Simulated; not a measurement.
# P4B4O16Se, r2SCAN: a self-consistent calculation at fixed positions

Program: an electronic-structure code (development build), plane waves with its own PAW datasets. The cell is a crystal's, with a point defect. It was generated, and needn't be a real material.

## Input

Lengths are in Å, energies in eV and positions fractional. Keys for the starting density, mixing and convergence are left out.

```yaml
crystal:
  lattice:
    - [-2.289061, 2.311574, 3.549663]
    - [6.898264, 2.363971, 3.535757]
    - [2.341458, 6.873879, -3.475784]
  atoms:
    - { symbol: P, position: [0.008368, 0.993111, 0.003343] }
    - { symbol: P, position: [0.503576, 0.502123, 0.998782] }
    - { symbol: P, position: [0.501084, 0.997558, 0.50381] }
    - { symbol: P, position: [0.988647, 0.501709, 0.499348] }
    - { symbol: B, position: [0.000504, 0.133474, 0.623836] }
    - { symbol: B, position: [0.512306, 0.630894, 0.630888] }
    - { symbol: B, position: [0.498167, 0.128445, 0.126807] }
    - { symbol: B, position: [0.994606, 0.620493, 0.128226] }
    - { symbol: O, position: [0.212397, 0.131417, 0.069112] }
    - { symbol: O, position: [0.696781, 0.617609, 0.078122] }
    - { symbol: O, position: [0.694883, 0.133, 0.562869] }
    - { symbol: O, position: [0.198573, 0.626134, 0.562111] }
    - { symbol: O, position: [0.178428, 0.063213, 0.502771] }
    - { symbol: O, position: [0.692302, 0.554934, 0.498586] }
    - { symbol: O, position: [0.67846, 0.064745, 0.99605] }
    - { symbol: O, position: [0.168533, 0.566182, 0.004048] }
    - { symbol: O, position: [0.572456, 0.485167, 0.81138] }
    - { symbol: O, position: [0.083644, 0.9957, 0.806139] }
    - { symbol: O, position: [0.078794, 0.503522, 0.314598] }
    - { symbol: O, position: [0.56576, 0.002619, 0.306762] }
    - { symbol: O, position: [0.061146, 0.302915, 0.634973] }
    - { symbol: O, position: [0.562255, 0.803635, 0.641119] }
    - { symbol: O, position: [0.57324, 0.291124, 0.150747] }
    - { symbol: O, position: [0.058057, 0.80676, 0.128265] }
    - { symbol: Se, position: [0.483049, 0.375335, 0.403] }
kpoints:
  mp_grid: { grid: [4, 3, 3], shift: [0.5, 0.5, 0.5] }
magnetization:
  spin_polarized: false
scf:
  occupations: { method: gaussian, width: 0.1194 }
  lower_state_search: "off"
hamiltonian:
  pseudopotentials: { kind: paw }
  xc: r2scan
basis:
  ecutwfc: 500
```

## Result

- Free energy: -18242.1911 eV per cell, -729.6876 eV per atom (its zero depends on the PAW datasets)
- Energy extrapolated to zero smearing: -18242.1667 eV per cell
- Valence electrons: 144
- k-points at the start of the run: 18
- Spin: not polarised

Electrons near each atom are the smooth valence density's integral over a sphere (radii in Å: P 1.39, B 1.15, O 0.95, Se 1.40). The spheres may overlap, only waves up to 11 Å⁻¹ are summed, and the values aren't ionic charges.

| Atom | Electrons |
|---|---|
| P 1 | 7.87 |
| P 2 | 7.44 |
| P 3 | 7.98 |
| P 4 | 8.98 |
| B 5 | 4.34 |
| B 6 | 3.90 |
| B 7 | 4.73 |
| B 8 | 4.40 |
| O 9 | 5.91 |
| O 10 | 5.96 |
| O 11 | 5.92 |
| O 12 | 5.88 |
| O 13 | 5.92 |
| O 14 | 6.07 |
| O 15 | 5.86 |
| O 16 | 5.89 |
| O 17 | 5.88 |
| O 18 | 5.88 |
| O 19 | 6.01 |
| O 20 | 5.94 |
| O 21 | 5.96 |
| O 22 | 5.95 |
| O 23 | 5.87 |
| O 24 | 5.99 |
| Se 25 | 15.22 |

Long-wave Fourier components of the smooth valence density, as its integral over the cell times exp(-iG·r), in electrons:

| h k l | d, Å | Re | Im |
|---|---|---|---|
| 0 1 0 | 7.688 | -10.6 | -11.8 |
| 0 0 1 | 7.641 | -12.8 | -9.22 |
| 0 1 1 | 6.533 | 3.16 | 15.4 |
| 1 0 0 | 4.796 | -13.4 | -1.38 |
| 0 1 -1 | 4.732 | 14.2 | 2.47 |
| 1 1 0 | 4.214 | 7.42 | 10.1 |
| 1 0 -1 | 4.192 | 10.3 | -6.72 |
| 0 2 1 | 3.966 | 4.67 | -10.5 |
| 0 1 2 | 3.947 | 4.98 | -11.3 |
| 1 0 1 | 3.944 | 9.67 | 8.69 |
| 1 -1 0 | 3.938 | 7.70 | -11.0 |
| 1 1 1 | 3.877 | 26.3 | 14.6 |
| 1 -1 -1 | 3.855 | 22.7 | -15.3 |
| 0 2 0 | 3.844 | 26.2 | -14.6 |

This state isn't known to be the ground state.
